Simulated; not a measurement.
# BaTiO3, HSE06: a self-consistent calculation at fixed positions

Program: an electronic-structure code (development build), plane waves with its own PAW datasets. The cell matches entry 9016638 of the Crystallography Open Database, at 1.009 times its volume per atom.

## Input

Lengths are in Å, energies in eV and positions fractional. Keys for the starting density, mixing and convergence are left out.

```yaml
crystal:
  lattice:
    - [-3.99967651, 0.0, 0.0]
    - [0.0, -2.84628632, 2.85380941]
    - [0.0, 2.84628632, 2.85380941]
  atoms:
    - { symbol: Ba, position: [0.0, 0.0, 0.0] }
    - { symbol: Ti, position: [0.5, 0.5169, 0.5169] }
    - { symbol: O, position: [0.0, 0.401, 0.401] }
    - { symbol: O, position: [0.5, 0.9926, 0.5046] }
    - { symbol: O, position: [0.5, 0.5046, 0.9926] }
kpoints:
  mp_grid: { grid: [2, 2, 2], shift: [0, 0, 0] }
magnetization:
  spin_polarized: true
scf:
  occupations: { method: fermi_dirac }
hamiltonian:
  pseudopotentials: { kind: paw }
  xc: hse06
basis:
  ecutwfc: 420
```

## Result

The hybrid ran on the mesh above. Its free energy and density were then corrected to a 5×5×5 mesh, by adding the change that a PBE run showed between the two meshes.

- Free energy: -10162.3825 eV per cell, -2032.4765 eV per atom (its zero depends on the PAW datasets)
- Valence electrons: 40
- k-points at the start of the run: 6
- Spin: collinear, with every site's spin moment under 0.01 μB

Electrons near each atom are the smooth valence density's integral over a sphere (radii in Å: Ba 1.40, Ti 1.40, O 0.95). The spheres may overlap, only waves up to 11 Å⁻¹ are summed, and the values aren't ionic charges.

| Atom | Electrons |
|---|---|
| Ba 1 | 7.51 |
| Ti 2 | 11.42 |
| O 3 | 5.73 |
| O 4 | 5.73 |
| O 5 | 5.73 |

Long-wave Fourier components of the smooth valence density, as its integral over the cell times exp(-iG·r), in electrons:

| h k l | d, Å | Re | Im |
|---|---|---|---|
| 0 0 1 | 4.031 | -7.43 | -1.73 |
| 0 1 0 | 4.031 | -7.43 | -1.73 |
| 1 0 0 | 4.000 | -8.44 | 0.00 |
| 0 1 1 | 2.854 | 2.39 | 2.59 |
| 0 1 -1 | 2.846 | 5.52 | 0.00 |
| 1 0 1 | 2.839 | 6.25 | -3.63 |
| 1 0 -1 | 2.839 | 6.25 | 3.63 |
| 1 1 0 | 2.839 | 6.25 | -3.63 |
| 1 -1 0 | 2.839 | 6.25 | 3.63 |
| 1 1 1 | 2.323 | 4.85 | 4.87 |
| 1 -1 -1 | 2.323 | 4.85 | -4.87 |
| 1 1 -1 | 2.319 | 7.15 | 0.00 |
| 1 -1 1 | 2.319 | 7.15 | 0.00 |
| 0 0 2 | 2.015 | 12.7 | 2.07 |

This state isn't known to be the ground state. A hybrid can settle in a wrong state on a partly filled d or f shell, so these values are doubtful.
